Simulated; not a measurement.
# O5Li5Bi, a composed functional: a self-consistent calculation at fixed positions

Program: an electronic-structure code (development build), plane waves with its own PAW datasets. The cell is strained, with displaced atoms. It was generated, and needn't be a real material.

## Input

Lengths are in Å, energies in eV and positions fractional. Keys for the starting density, mixing and convergence are left out.

```yaml
crystal:
  lattice:
    - [-0.001119, 4.377854, -0.023101]
    - [5.047774, -2.190271, 0.058408]
    - [1.955412, 0.030656, -5.672897]
  atoms:
    - { symbol: O, position: [0.490281, 0.004516, 0.937376] }
    - { symbol: O, position: [0.817304, 0.654686, 0.295168] }
    - { symbol: Li, position: [0.289714, 0.570841, 0.331857] }
    - { symbol: Bi, position: [0.00255, 0.005813, 0.984639] }
    - { symbol: Li, position: [0.710154, 0.438942, 0.648159] }
    - { symbol: O, position: [0.158077, 0.288814, 0.678665] }
    - { symbol: Li, position: [0.995233, 0.973764, 0.436397] }
    - { symbol: Li, position: [0.685003, 0.340331, 0.155543] }
    - { symbol: O, position: [0.850738, 0.699959, 0.803023] }
    - { symbol: O, position: [0.149378, 0.293253, 0.164825] }
    - { symbol: Li, position: [0.320815, 0.59178, 0.859558] }
kpoints:
  mp_grid: { grid: [5, 4, 3], shift: [0.0, 0.0, 0.0] }
magnetization:
  spin_polarized: false
scf:
  occupations: { method: tetrahedron }
  lower_state_search: "off"
hamiltonian:
  pseudopotentials: { kind: paw }
  xc: { exchange: r2scan, correlation: pbe }
basis:
  ecutwfc: 500
```

## Result

- Free energy: -16283.5739 eV per cell, -1480.3249 eV per atom (its zero depends on the PAW datasets)
- Valence electrons: 60
- k-points at the start of the run: 31
- Spin: not polarised

Electrons near each atom are the smooth valence density's integral over a sphere (radii in Å: O 0.95, Li 1.40, Bi 1.40). The spheres may overlap, only waves up to 11 Å⁻¹ are summed, and the values aren't ionic charges.

| Atom | Electrons |
|---|---|
| O 1 | 5.68 |
| O 2 | 5.70 |
| Li 3 | 3.00 |
| Bi 4 | 13.17 |
| Li 5 | 3.34 |
| O 6 | 5.76 |
| Li 7 | 3.25 |
| Li 8 | 2.96 |
| O 9 | 5.69 |
| O 10 | 5.76 |
| Li 11 | 3.16 |

Long-wave Fourier components of the smooth valence density, as the integral over the cell of the density times exp(-iG·r), in electrons:

| h k l | d, Å | Re | Im |
|---|---|---|---|
| 0 0 1 | 5.691 | 16.0 | 2.39 |
| 0 1 0 | 4.787 | 3.60 | -1.57 |
| 0 1 1 | 4.418 | 12.9 | 2.29 |
| 1 -1 0 | 3.987 | 17.4 | -1.04 |
| 1 0 0 | 3.975 | 15.3 | 0.06 |
| 1 0 1 | 3.499 | 3.27 | -2.14 |
| 1 -1 -1 | 3.471 | 1.90 | 1.23 |
| 0 1 -1 | 3.198 | 12.2 | -3.67 |
| 1 -1 1 | 3.092 | 1.98 | 0.42 |
| 1 0 -1 | 3.062 | 1.36 | 0.18 |
| 0 1 2 | 2.880 | 2.52 | 3.39 |
| 0 0 2 | 2.845 | -3.12 | 3.35 |
| 1 1 1 | 2.617 | 1.17 | -1.77 |
| 1 -2 -1 | 2.611 | 1.99 | 0.95 |

This state isn't known to be the ground state.
